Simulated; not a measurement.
# Ca2Co2O6, PBE +U: a self-consistent calculation at fixed positions

Program: an electronic-structure code (development build), plane waves with its own PAW datasets. The cell is a known structure type with other elements put in, at an estimated volume. It was generated, and needn't be a real material.

## Input

Lengths are in Å, energies in eV and positions fractional. Keys for the starting density, mixing and convergence are left out.

```yaml
crystal:
  lattice:
    - [3.81260117, 3.81260117, 0.0]
    - [0.0, 3.81260117, 3.81260117]
    - [3.81260117, 0.0, 3.81260117]
  atoms:
    - { symbol: Ca, position: [0.0, 0.0, 0.0] }
    - { symbol: Ca, position: [0.5, 0.5, 0.5] }
    - { symbol: Co, position: [0.25, 0.25, 0.25], spin: 3.0 }
    - { symbol: Co, position: [0.75, 0.75, 0.75], spin: 3.0 }
    - { symbol: O, position: [0.0, 0.5, 0.0] }
    - { symbol: O, position: [0.5, 0.0, 0.5] }
    - { symbol: O, position: [0.0, 0.0, 0.5] }
    - { symbol: O, position: [0.5, 0.5, 0.0] }
    - { symbol: O, position: [0.0, 0.5, 0.5] }
    - { symbol: O, position: [0.5, 0.0, 0.0] }
kpoints:
  mp_grid: { grid: [4, 4, 4], shift: [0.0, 0.0, 0.0] }
magnetization:
  spin_polarized: true
  magnetic_field: -10.15
scf:
  occupations: { method: fermi_dirac }
hamiltonian:
  pseudopotentials: { kind: paw }
  xc: pbe
  hubbard: { projectors: atomic, sites: [{ species: Co, l: d, u_eff: 3.96 }] }
basis:
  ecutwfc: 420
```

## Result

- Free energy: -17287.2537 eV per cell, -1728.7254 eV per atom (its zero depends on the PAW datasets)
- Energy extrapolated to zero smearing: -17287.1797 eV per cell
- Valence electrons: 90
- k-points at the start of the run: 36 (the crystal's symmetry wasn't imposed)
- Spin: collinear
- Total spin moment of the cell: about -5.3 μB

Electrons near each atom are the smooth valence density's integral over a sphere (radii in Å: Ca 1.40, Co 1.39, O 0.95). The spheres may overlap, only waves up to 11 Å⁻¹ are summed, and the values aren't ionic charges. The spin moments are the program's own, from other spheres that don't overlap.

| Atom | Electrons | Spin moment, μB |
|---|---|---|
| Ca 1 | 8.37 | 0.00 |
| Ca 2 | 8.37 | 0.00 |
| Co 3 | 17.71 | -1.81 |
| Co 4 | 17.66 | -2.33 |
| O 5 | 5.63 | -0.12 |
| O 6 | 5.63 | -0.12 |
| O 7 | 5.63 | -0.12 |
| O 8 | 5.63 | -0.12 |
| O 9 | 5.63 | -0.12 |
| O 10 | 5.63 | -0.12 |

Long-wave Fourier components of the smooth valence density, as the integral over the cell of the density times exp(-iG·r), in electrons:

| h k l | d, Å | Re | Im |
|---|---|---|---|
| 0 1 0 | 4.402 | 0.00 | -0.03 |
| 1 0 0 | 4.402 | 0.00 | -0.05 |
| 0 0 1 | 4.402 | 0.00 | -0.03 |
| 1 1 1 | 4.402 | 0.00 | 0.03 |
| 1 1 0 | 3.813 | -24.1 | 0.00 |
| 0 1 1 | 3.813 | -24.1 | 0.00 |
| 1 0 1 | 3.813 | -24.1 | 0.00 |
| 0 1 -1 | 2.696 | 25.2 | 0.00 |
| 1 0 -1 | 2.696 | 25.1 | 0.00 |
| 1 2 1 | 2.696 | 25.2 | 0.00 |
| 1 -1 0 | 2.696 | 25.1 | 0.00 |
| 2 1 1 | 2.696 | 25.1 | 0.00 |
| 1 1 2 | 2.696 | 25.2 | 0.00 |
| 2 1 0 | 2.299 | 0.00 | 0.11 |

This state isn't known to be the ground state.
